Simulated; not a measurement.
# S8Sb8I8, a composed functional: a self-consistent calculation at fixed positions

Program: an electronic-structure code (development build), plane waves with its own PAW datasets. The cell is strained, with displaced atoms. It was generated, and needn't be a real material.

## Input

Lengths are in Å, energies in eV and positions fractional. Keys for the starting density, mixing and convergence are left out.

```yaml
crystal:
  lattice:
    - [8.445876, 0.009874, 0.001824]
    - [0.011746, 10.055591, -0.012379]
    - [0.001788, -0.010197, 8.288291]
  atoms:
    - { symbol: S, position: [0.850537, 0.032004, 0.120829] }
    - { symbol: S, position: [0.834563, 0.048477, 0.615756] }
    - { symbol: S, position: [0.177012, 0.932369, 0.382232] }
    - { symbol: S, position: [0.209289, 0.925789, 0.874961] }
    - { symbol: S, position: [0.353305, 0.44787, 0.098927] }
    - { symbol: S, position: [0.32338, 0.439906, 0.607322] }
    - { symbol: S, position: [0.649051, 0.55559, 0.352391] }
    - { symbol: S, position: [0.644272, 0.581345, 0.884051] }
    - { symbol: Sb, position: [0.109134, 0.131083, 0.150634] }
    - { symbol: Sb, position: [0.145138, 0.10222, 0.623294] }
    - { symbol: Sb, position: [0.877801, 0.864298, 0.377093] }
    - { symbol: Sb, position: [0.862176, 0.880577, 0.849021] }
    - { symbol: Sb, position: [0.611843, 0.36503, 0.124862] }
    - { symbol: Sb, position: [0.606886, 0.356128, 0.630742] }
    - { symbol: Sb, position: [0.371979, 0.637966, 0.414465] }
    - { symbol: Sb, position: [0.396608, 0.646903, 0.884992] }
    - { symbol: I, position: [0.524037, 0.798925, 0.122844] }
    - { symbol: I, position: [0.535811, 0.84151, 0.627171] }
    - { symbol: I, position: [0.510839, 0.182222, 0.372162] }
    - { symbol: I, position: [0.515493, 0.216753, 0.893419] }
    - { symbol: I, position: [0.02644, 0.678654, 0.118671] }
    - { symbol: I, position: [0.048712, 0.659614, 0.610005] }
    - { symbol: I, position: [0.971783, 0.309393, 0.35493] }
    - { symbol: I, position: [0.965508, 0.316509, 0.844033] }
kpoints:
  mp_grid: { grid: [2, 2, 2], shift: [0.5, 0.5, 0.0] }
magnetization:
  spin_polarized: false
scf:
  occupations: { method: gaussian, width: 0.1111 }
  lower_state_search: "off"
hamiltonian:
  pseudopotentials: { kind: paw }
  xc: { exchange: { b88: 0.38, pbe: 0.62 }, correlation: pbe }
basis:
  ecutwfc: 420
```

## Result

- Free energy: -119336.8620 eV per cell, -4972.3693 eV per atom (its zero depends on the PAW datasets)
- Energy extrapolated to zero smearing: -119336.8620 eV per cell
- Valence electrons: 304
- k-points at the start of the run: 4
- Spin: not polarised

Electrons near each atom are the smooth valence density's integral over a sphere (radii in Å: S 1.32, Sb 1.40, I 1.40). The spheres may overlap, only waves up to 11 Å⁻¹ are summed, and the values aren't ionic charges.

| Atom | Electrons |
|---|---|
| S 1 | 5.31 |
| S 2 | 5.24 |
| S 3 | 5.21 |
| S 4 | 5.06 |
| S 5 | 5.33 |
| S 6 | 5.23 |
| S 7 | 5.24 |
| S 8 | 5.44 |
| Sb 9 | 12.94 |
| Sb 10 | 12.82 |
| Sb 11 | 12.83 |
| Sb 12 | 12.79 |
| Sb 13 | 13.15 |
| Sb 14 | 12.93 |
| Sb 15 | 12.88 |
| Sb 16 | 13.17 |
| I 17 | 15.14 |
| I 18 | 15.07 |
| I 19 | 15.11 |
| I 20 | 15.26 |
| I 21 | 15.06 |
| I 22 | 15.05 |
| I 23 | 15.10 |
| I 24 | 15.06 |

Long-wave Fourier components of the smooth valence density, as its integral over the cell times exp(-iG·r), in electrons:

| h k l | d, Å | Re | Im |
|---|---|---|---|
| 0 1 0 | 10.056 | 0.38 | 1.49 |
| 1 0 0 | 8.446 | -7.12 | 5.31 |
| 0 0 1 | 8.288 | -3.63 | 0.71 |
| 1 1 0 | 6.475 | 31.3 | 4.64 |
| 1 -1 0 | 6.460 | 13.2 | 3.91 |
| 0 1 -1 | 6.404 | -3.79 | -1.05 |
| 0 1 1 | 6.388 | -7.91 | -0.04 |
| 1 0 1 | 5.917 | -5.73 | 2.03 |
| 1 0 -1 | 5.914 | -6.22 | 10.1 |
| 1 1 -1 | 5.106 | 5.87 | -3.37 |
| 1 -1 1 | 5.100 | 1.18 | -4.40 |
| 1 1 1 | 5.099 | 2.28 | -4.18 |
| 1 -1 -1 | 5.090 | 7.96 | 3.14 |
| 0 2 0 | 5.028 | -54.2 | 3.18 |

This state isn't known to be the ground state.
